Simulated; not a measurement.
# Zr2Fe4, r2SCAN: a self-consistent calculation at fixed positions

Program: an electronic-structure code (development build), plane waves with its own PAW datasets. The cell is a slab in vacuum. It was generated, and needn't be a real material.

## Input

Lengths are in Å, energies in eV and positions fractional. Keys for the starting density, mixing and convergence are left out.

```yaml
crystal:
  lattice:
    - [4.882021, 0.0, 0.0]
    - [0.209135, -7.38584, 0.0]
    - [0.0, 0.0, 18.54772374]
  atoms:
    - { symbol: Zr, position: [0.129153, 0.125269, 0.46678366] }
    - { symbol: Zr, position: [0.615817, 0.409401, 0.47088615] }
    - { symbol: Fe, position: [0.395752, 0.752191, 0.45827726] }
    - { symbol: Fe, position: [0.894202, 0.740722, 0.47145317] }
    - { symbol: Fe, position: [0.159654, 0.482258, 0.54172274] }
    - { symbol: Fe, position: [0.633009, 0.015893, 0.5282333] }
kpoints:
  mp_grid: { grid: [4, 3, 1], shift: [0.0, 0.5, 0.0] }
magnetization:
  spin_polarized: false
scf:
  occupations: { method: fermi_dirac }
  lower_state_search: "off"
hamiltonian:
  pseudopotentials: { kind: paw }
  xc: r2scan
efield:
  axis: 3
  dipole_correction: true
basis:
  ecutwfc: 500
```

## Result

- Free energy: -26317.1543 eV per cell, -4386.1924 eV per atom (its zero depends on the PAW datasets)
- Energy extrapolated to zero smearing: -26316.8962 eV per cell
- Valence electrons: 88
- k-points at the start of the run: 7
- Spin: not polarised

Electrons near each atom are the smooth valence density's integral over a sphere (radii in Å: Zr 1.40, Fe 1.40). The spheres may overlap, only waves up to 11 Å⁻¹ are summed, and the values aren't ionic charges.

| Atom | Electrons |
|---|---|
| Zr 1 | 9.79 |
| Zr 2 | 9.86 |
| Fe 3 | 15.39 |
| Fe 4 | 15.40 |
| Fe 5 | 15.25 |
| Fe 6 | 15.26 |

Long-wave Fourier components of the smooth valence density, as its integral over the cell times exp(-iG·r), in electrons:

| h k l | d, Å | Re | Im |
|---|---|---|---|
| 0 0 1 | 18.548 | -84.8 | -4.58 |
| 0 0 2 | 9.274 | 75.8 | 8.37 |
| 0 1 0 | 7.386 | -2.06 | 14.1 |
| 0 1 1 | 6.862 | 6.62 | -14.6 |
| 0 1 -1 | 6.862 | -3.09 | -12.6 |
| 0 0 3 | 6.183 | -62.6 | -10.9 |
| 0 1 2 | 5.777 | -10.2 | 14.1 |
| 0 1 -2 | 5.777 | 8.28 | 10.4 |
| 1 0 0 | 4.880 | -2.49 | -1.76 |
| 0 1 3 | 4.741 | 12.4 | -12.4 |
| 0 1 -3 | 4.741 | -13.0 | -7.91 |
| 1 0 1 | 4.719 | 2.72 | 2.48 |
| 1 0 -1 | 4.719 | 2.06 | 0.20 |
| 0 0 4 | 4.637 | 47.2 | 12.1 |

This state isn't known to be the ground state.
